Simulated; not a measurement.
# Ni3Nb, r2SCAN: a self-consistent calculation at fixed positions

Program: an electronic-structure code (development build), plane waves with its own PAW datasets. The cell is a known structure type with other elements put in, at an estimated volume. It was generated, and needn't be a real material.

## Input

Lengths are in Å, energies in eV and positions fractional. Keys for the starting density, mixing and convergence are left out.

```yaml
crystal:
  lattice:
    - [0.0, 3.38889473, 0.0]
    - [3.38889473, 0.0, 0.0]
    - [1.69444736, 1.69444736, -3.88874126]
  atoms:
    - { symbol: Ni, position: [0.5, 0.5, 0.0] }
    - { symbol: Ni, position: [0.75, 0.25, 0.5] }
    - { symbol: Ni, position: [0.25, 0.75, 0.5] }
    - { symbol: Nb, position: [0.0, 0.0, 0.0] }
kpoints:
  mp_grid: { grid: [6, 6, 5], shift: [0.0, 0.0, 0.0] }
magnetization:
  spin_polarized: false
scf:
  occupations: { method: fermi_dirac }
  lower_state_search: "off"
hamiltonian:
  pseudopotentials: { kind: paw }
  xc: r2scan
basis:
  ecutwfc: 500
```

## Result

- Free energy: -22100.1693 eV per cell, -5525.0423 eV per atom (its zero depends on the PAW datasets)
- Energy extrapolated to zero smearing: -22100.1403 eV per cell
- Valence electrons: 67
- k-points at the start of the run: 55
- Spin: not polarised

Electrons near each atom are the smooth valence density's integral over a sphere (radii in Å: Ni 1.38, Nb 1.40). The spheres may overlap, only waves up to 11 Å⁻¹ are summed, and the values aren't ionic charges.

| Atom | Electrons |
|---|---|
| Ni 1 | 18.49 |
| Ni 2 | 18.28 |
| Ni 3 | 18.28 |
| Nb 4 | 11.89 |

Long-wave Fourier components of the smooth valence density, as the integral over the cell of the density times exp(-iG·r), in electrons:

| h k l | d, Å | Re | Im |
|---|---|---|---|
| 0 0 1 | 3.889 | -6.54 | 0.00 |
| 0 1 0 | 3.107 | -6.84 | 0.00 |
| 0 1 1 | 3.107 | -6.84 | 0.00 |
| 1 0 0 | 3.107 | -6.84 | 0.00 |
| 1 0 1 | 3.107 | -6.84 | 0.00 |
| 1 1 1 | 2.396 | -6.98 | 0.00 |
| 1 -1 0 | 2.396 | -6.98 | 0.00 |
| 0 1 2 | 2.059 | -6.82 | 0.00 |
| 0 1 -1 | 2.059 | -6.82 | 0.00 |
| 1 0 2 | 2.059 | -6.82 | 0.00 |
| 1 0 -1 | 2.059 | -6.82 | 0.00 |
| 1 1 0 | 2.040 | 35.7 | 0.00 |
| 1 1 2 | 2.040 | 35.7 | 0.00 |
| 1 -1 1 | 2.040 | 35.7 | 0.00 |

This state isn't known to be the ground state. Spin polarisation was switched off, and a magnetic state may lie much lower.
